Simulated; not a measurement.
# K2As2F12, PBE: a self-consistent calculation at fixed positions

Program: an electronic-structure code (development build), plane waves with its own PAW datasets. The cell is a slab in vacuum. It was generated, and needn't be a real material.

## Input

Lengths are in Å, energies in eV and positions fractional. Keys for the starting density, mixing and convergence are left out.

```yaml
crystal:
  lattice:
    - [5.037778, 0.0, 0.0]
    - [0.659512, -4.996185, 0.0]
    - [0.0, 0.0, 18.864322]
  atoms:
    - { symbol: K, position: [0.631878, 0.366682, 0.230905] }
    - { symbol: K, position: [0.783302, 0.223606, 0.491273] }
    - { symbol: As, position: [0.058912, 0.939719, 0.103994] }
    - { symbol: As, position: [0.202712, 0.790237, 0.360847] }
    - { symbol: F, position: [0.868639, 0.82355, 0.170034] }
    - { symbol: F, position: [0.024305, 0.675735, 0.435025] }
    - { symbol: F, position: [0.788281, 0.185182, 0.079164] }
    - { symbol: F, position: [0.934135, 0.0253, 0.339689] }
    - { symbol: F, position: [0.168958, 0.176212, 0.160618] }
    - { symbol: F, position: [0.315649, 0.026905, 0.421526] }
    - { symbol: F, position: [0.240567, 0.059165, 0.031991] }
    - { symbol: F, position: [0.39504, 0.910249, 0.292589] }
    - { symbol: F, position: [0.339033, 0.701332, 0.122664] }
    - { symbol: F, position: [0.485204, 0.560218, 0.383967] }
    - { symbol: F, position: [0.944978, 0.706387, 0.043637] }
    - { symbol: F, position: [0.103214, 0.555744, 0.302783] }
kpoints:
  mp_grid: { grid: [4, 4, 1], shift: [0.5, 0.5, 0.0] }
magnetization:
  spin_polarized: false
scf:
  occupations: { method: fermi_dirac }
  lower_state_search: "off"
hamiltonian:
  pseudopotentials: { kind: paw }
  xc: pbe
basis:
  ecutwfc: 420
```

## Result

- Free energy: -22491.0461 eV per cell, -1405.6904 eV per atom (its zero depends on the PAW datasets)
- Energy extrapolated to zero smearing: -22491.0084 eV per cell
- Valence electrons: 132
- k-points at the start of the run: 8
- Spin: not polarised

Electrons near each atom are the smooth valence density's integral over a sphere (radii in Å: K 1.40, As 1.40, F 0.96). The spheres may overlap, only waves up to 11 Å⁻¹ are summed, and the values aren't ionic charges.

| Atom | Electrons |
|---|---|
| K 1 | 7.77 |
| K 2 | 7.76 |
| As 3 | 16.94 |
| As 4 | 16.93 |
| F 5 | 6.78 |
| F 6 | 6.74 |
| F 7 | 6.71 |
| F 8 | 6.76 |
| F 9 | 6.76 |
| F 10 | 6.74 |
| F 11 | 6.69 |
| F 12 | 6.73 |
| F 13 | 6.74 |
| F 14 | 6.75 |
| F 15 | 6.70 |
| F 16 | 6.75 |

Long-wave Fourier components of the smooth valence density, as its integral over the cell times exp(-iG·r), in electrons:

| h k l | d, Å | Re | Im |
|---|---|---|---|
| 0 0 1 | 18.864 | 1.17 | -82.9 |
| 0 0 2 | 9.432 | 5.96 | -0.03 |
| 0 0 3 | 6.288 | 7.18 | -44.5 |
| 0 1 0 | 4.996 | 24.8 | 20.3 |
| 1 0 0 | 4.995 | 27.1 | -21.4 |
| 0 1 1 | 4.830 | 28.9 | -15.5 |
| 0 1 -1 | 4.830 | -5.08 | 10.5 |
| 1 0 1 | 4.828 | -5.81 | -11.4 |
| 1 0 -1 | 4.828 | 28.4 | 15.6 |
| 0 0 4 | 4.716 | -25.8 | -14.1 |
| 0 1 2 | 4.415 | -3.59 | -14.6 |
| 0 1 -2 | 4.415 | 20.3 | 7.33 |
| 1 0 2 | 4.414 | 23.2 | -8.62 |
| 1 0 -2 | 4.414 | -2.46 | 14.4 |

This state isn't known to be the ground state.
